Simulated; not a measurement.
# FeC2N2Sb2, r2SCAN: a self-consistent calculation at fixed positions

Program: an electronic-structure code (development build), plane waves with its own PAW datasets. The cell is a known structure type with other elements put in, at an estimated volume. It was generated, and needn't be a real material.

## Input

Lengths are in Å, energies in eV and positions fractional. Keys for the starting density, mixing and convergence are left out.

```yaml
crystal:
  lattice:
    - [0.0, 3.953172, 0.0]
    - [5.614941, -1.976586, 0.0]
    - [1.690663, 0.0, -6.292928]
  atoms:
    - { symbol: Fe, position: [0.0, 0.0, 0.0] }
    - { symbol: C, position: [0.75861, 0.51722, 0.778] }
    - { symbol: C, position: [0.24139, 0.48278, 0.222] }
    - { symbol: "N", position: [0.85963, 0.71926, 0.82342] }
    - { symbol: "N", position: [0.14037, 0.28074, 0.17658] }
    - { symbol: Sb, position: [0.6103, 0.2206, 0.7332] }
    - { symbol: Sb, position: [0.3897, 0.7794, 0.2668] }
kpoints:
  mp_grid: { grid: [5, 4, 3], shift: [0.5, 0.0, 0.5] }
magnetization:
  spin_polarized: false
scf:
  occupations: { method: fermi_dirac }
  lower_state_search: "off"
hamiltonian:
  pseudopotentials: { kind: paw }
  xc: r2scan
basis:
  ecutwfc: 500
```

## Result

- Free energy: -18749.2472 eV per cell, -2678.4639 eV per atom (its zero depends on the PAW datasets)
- Energy extrapolated to zero smearing: -18749.1778 eV per cell
- Valence electrons: 64
- k-points at the start of the run: 31
- Spin: not polarised

Electrons near each atom are the smooth valence density's integral over a sphere (radii in Å: Fe 1.40, C 1.06, N 1.02, Sb 1.40). The spheres may overlap, only waves up to 11 Å⁻¹ are summed, and the values aren't ionic charges.

| Atom | Electrons |
|---|---|
| Fe 1 | 15.48 |
| C 2 | 4.67 |
| C 3 | 4.67 |
| N 4 | 5.09 |
| N 5 | 5.09 |
| Sb 6 | 13.57 |
| Sb 7 | 13.57 |

Long-wave Fourier components of the smooth valence density, as its integral over the cell times exp(-iG·r), in electrons:

| h k l | d, Å | Re | Im |
|---|---|---|---|
| 0 0 1 | 6.293 | 17.2 | 0.00 |
| 0 1 0 | 5.423 | 10.5 | 0.00 |
| 0 1 1 | 4.764 | 26.2 | 0.00 |
| 1 0 0 | 3.714 | 1.91 | 0.00 |
| 1 -1 0 | 3.714 | 1.91 | 0.00 |
| 0 1 -1 | 3.664 | -2.29 | 0.00 |
| 1 0 1 | 3.331 | -6.37 | 0.00 |
| 1 -1 -1 | 3.331 | -6.37 | 0.00 |
| 0 0 2 | 3.147 | -14.9 | 0.00 |
| 0 1 2 | 3.092 | 4.31 | 0.00 |
| 1 0 -1 | 3.081 | 35.7 | 0.00 |
| 1 -1 1 | 3.081 | 35.8 | 0.00 |
| 0 2 1 | 2.764 | 19.7 | 0.00 |
| 0 2 0 | 2.711 | -6.06 | 0.00 |

This state isn't known to be the ground state.
